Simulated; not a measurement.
# La3Br3Ga, PBE: a self-consistent calculation at fixed positions

Program: an electronic-structure code (development build), plane waves with its own PAW datasets. The cell matches entry 1532436 of the Crystallography Open Database, at 0.977 times its volume per atom.

## Input

Lengths are in Å, energies in eV and positions fractional. Keys for the starting density, mixing and convergence are left out.

```yaml
crystal:
  lattice:
    - [6.028941, 0.0, 0.0]
    - [0.0, 6.028941, 0.0]
    - [0.0, 0.0, 6.028941]
  atoms:
    - { symbol: La, position: [0.5, 0.5, 0.0] }
    - { symbol: La, position: [0.0, 0.5, 0.5] }
    - { symbol: La, position: [0.5, 0.0, 0.5] }
    - { symbol: Br, position: [0.5, 0.0, 0.0] }
    - { symbol: Br, position: [0.0, 0.5, 0.0] }
    - { symbol: Br, position: [0.0, 0.0, 0.5] }
    - { symbol: Ga, position: [0.5, 0.5, 0.5] }
kpoints:
  mp_grid: { grid: [3, 3, 3], shift: [0.0, 0.0, 0.0] }
magnetization:
  spin_polarized: false
scf:
  occupations: { method: fermi_dirac }
  lower_state_search: "off"
hamiltonian:
  pseudopotentials: { kind: paw }
  xc: pbe
basis:
  ecutwfc: 420
```

## Result

- Free energy: -30892.7139 eV per cell, -4413.2448 eV per atom (its zero depends on the PAW datasets)
- Energy extrapolated to zero smearing: -30892.6736 eV per cell
- Valence electrons: 67
- k-points at the start of the run: 4
- Spin: not polarised

Electrons near each atom are the smooth valence density's integral over a sphere (radii in Å: La 1.40, Br 1.40, Ga 1.40). The spheres may overlap, only waves up to 11 Å⁻¹ are summed, and the values aren't ionic charges.

| Atom | Electrons |
|---|---|
| La 1 | 8.24 |
| La 2 | 8.24 |
| La 3 | 8.24 |
| Br 4 | 6.18 |
| Br 5 | 6.18 |
| Br 6 | 6.18 |
| Ga 7 | 12.18 |

Long-wave Fourier components of the smooth valence density, as its integral over the cell times exp(-iG·r), in electrons:

| h k l | d, Å | Re | Im |
|---|---|---|---|
| 0 0 1 | 6.029 | -14.6 | 0.00 |
| 0 1 0 | 6.029 | -14.6 | 0.00 |
| 1 0 0 | 6.029 | -14.6 | 0.00 |
| 0 1 1 | 4.263 | 0.07 | 0.00 |
| 0 1 -1 | 4.263 | 0.07 | 0.00 |
| 1 0 1 | 4.263 | 0.07 | 0.00 |
| 1 0 -1 | 4.263 | 0.07 | 0.00 |
| 1 1 0 | 4.263 | 0.07 | 0.00 |
| 1 -1 0 | 4.263 | 0.07 | 0.00 |
| 1 1 1 | 3.481 | -5.69 | 0.00 |
| 1 1 -1 | 3.481 | -5.69 | 0.00 |
| 1 -1 1 | 3.481 | -5.69 | 0.00 |
| 1 -1 -1 | 3.481 | -5.69 | 0.00 |
| 0 0 2 | 3.014 | 29.8 | 0.00 |

This state isn't known to be the ground state.
